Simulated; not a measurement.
# F12Sb2Mn, PBE: a self-consistent calculation at fixed positions

Program: an electronic-structure code (development build), plane waves with its own PAW datasets. The cell is a slab in vacuum. It was generated, and needn't be a real material.

## Input

Lengths are in Å, energies in eV and positions fractional. Keys for the starting density, mixing and convergence are left out.

```yaml
crystal:
  lattice:
    - [8.791534, 0.0, 0.0]
    - [-0.10789, 5.336042, 0.0]
    - [0.0, 0.0, 12.812088]
  atoms:
    - { symbol: F, position: [0.686223, 0.306221, 0.232397] }
    - { symbol: F, position: [0.44184, 0.06335, 0.047075] }
    - { symbol: F, position: [0.966901, 0.278372, 0.229424] }
    - { symbol: F, position: [0.143296, 0.10579, 0.040079] }
    - { symbol: Sb, position: [0.83184, 0.427092, 0.121324] }
    - { symbol: Sb, position: [0.308192, 0.95886, 0.144867] }
    - { symbol: F, position: [0.975441, 0.592274, 0.04831] }
    - { symbol: F, position: [0.161573, 0.800007, 0.203984] }
    - { symbol: Mn, position: [0.651029, 0.96539, 0.314797] }
    - { symbol: F, position: [0.674488, 0.556687, 0.057403] }
    - { symbol: F, position: [0.488313, 0.877202, 0.216906] }
    - { symbol: F, position: [0.818299, 0.115771, 0.033507] }
    - { symbol: F, position: [0.308302, 0.260926, 0.237359] }
    - { symbol: F, position: [0.824567, 0.723714, 0.227899] }
    - { symbol: F, position: [0.344449, 0.625596, 0.030776] }
kpoints:
  mp_grid: { grid: [2, 4, 1], shift: [0.5, 0.5, 0.0] }
magnetization:
  spin_polarized: false
scf:
  occupations: { method: fermi_dirac }
  lower_state_search: "off"
hamiltonian:
  pseudopotentials: { kind: paw }
  xc: pbe
basis:
  ecutwfc: 420
```

## Result

- Free energy: -26558.1856 eV per cell, -1770.5457 eV per atom (its zero depends on the PAW datasets)
- Energy extrapolated to zero smearing: -26557.9628 eV per cell
- Valence electrons: 129
- k-points at the start of the run: 4
- Spin: not polarised

Electrons near each atom are the smooth valence density's integral over a sphere (radii in Å: F 0.96, Sb 1.40, Mn 1.40). The spheres may overlap, only waves up to 11 Å⁻¹ are summed, and the values aren't ionic charges.

| Atom | Electrons |
|---|---|
| F 1 | 6.71 |
| F 2 | 6.75 |
| F 3 | 6.66 |
| F 4 | 6.60 |
| Sb 5 | 14.21 |
| Sb 6 | 14.34 |
| F 7 | 6.76 |
| F 8 | 6.82 |
| Mn 9 | 13.86 |
| F 10 | 6.79 |
| F 11 | 6.78 |
| F 12 | 6.64 |
| F 13 | 6.66 |
| F 14 | 6.66 |
| F 15 | 6.52 |

Long-wave Fourier components of the smooth valence density, as the integral over the cell of the density times exp(-iG·r), in electrons:

| h k l | d, Å | Re | Im |
|---|---|---|---|
| 0 0 1 | 12.812 | 60.4 | -86.2 |
| 1 0 0 | 8.790 | -4.13 | 11.2 |
| 1 0 1 | 7.248 | 16.0 | 0.57 |
| 1 0 -1 | 7.248 | -4.49 | -9.48 |
| 0 0 2 | 6.406 | -15.2 | -47.9 |
| 0 1 0 | 5.336 | 14.8 | -1.95 |
| 1 0 2 | 5.177 | -1.83 | -14.3 |
| 1 0 -2 | 5.177 | 13.5 | 1.11 |
| 0 1 1 | 4.926 | -5.25 | -15.6 |
| 0 1 -1 | 4.926 | -3.40 | 11.9 |
| 1 -1 0 | 4.603 | -26.6 | -10.9 |
| 1 1 0 | 4.521 | -13.5 | -24.5 |
| 2 0 0 | 4.395 | -22.1 | 13.2 |
| 1 -1 1 | 4.332 | -19.2 | 3.48 |

This state isn't known to be the ground state. Spin polarisation was switched off, and a magnetic state may lie much lower.
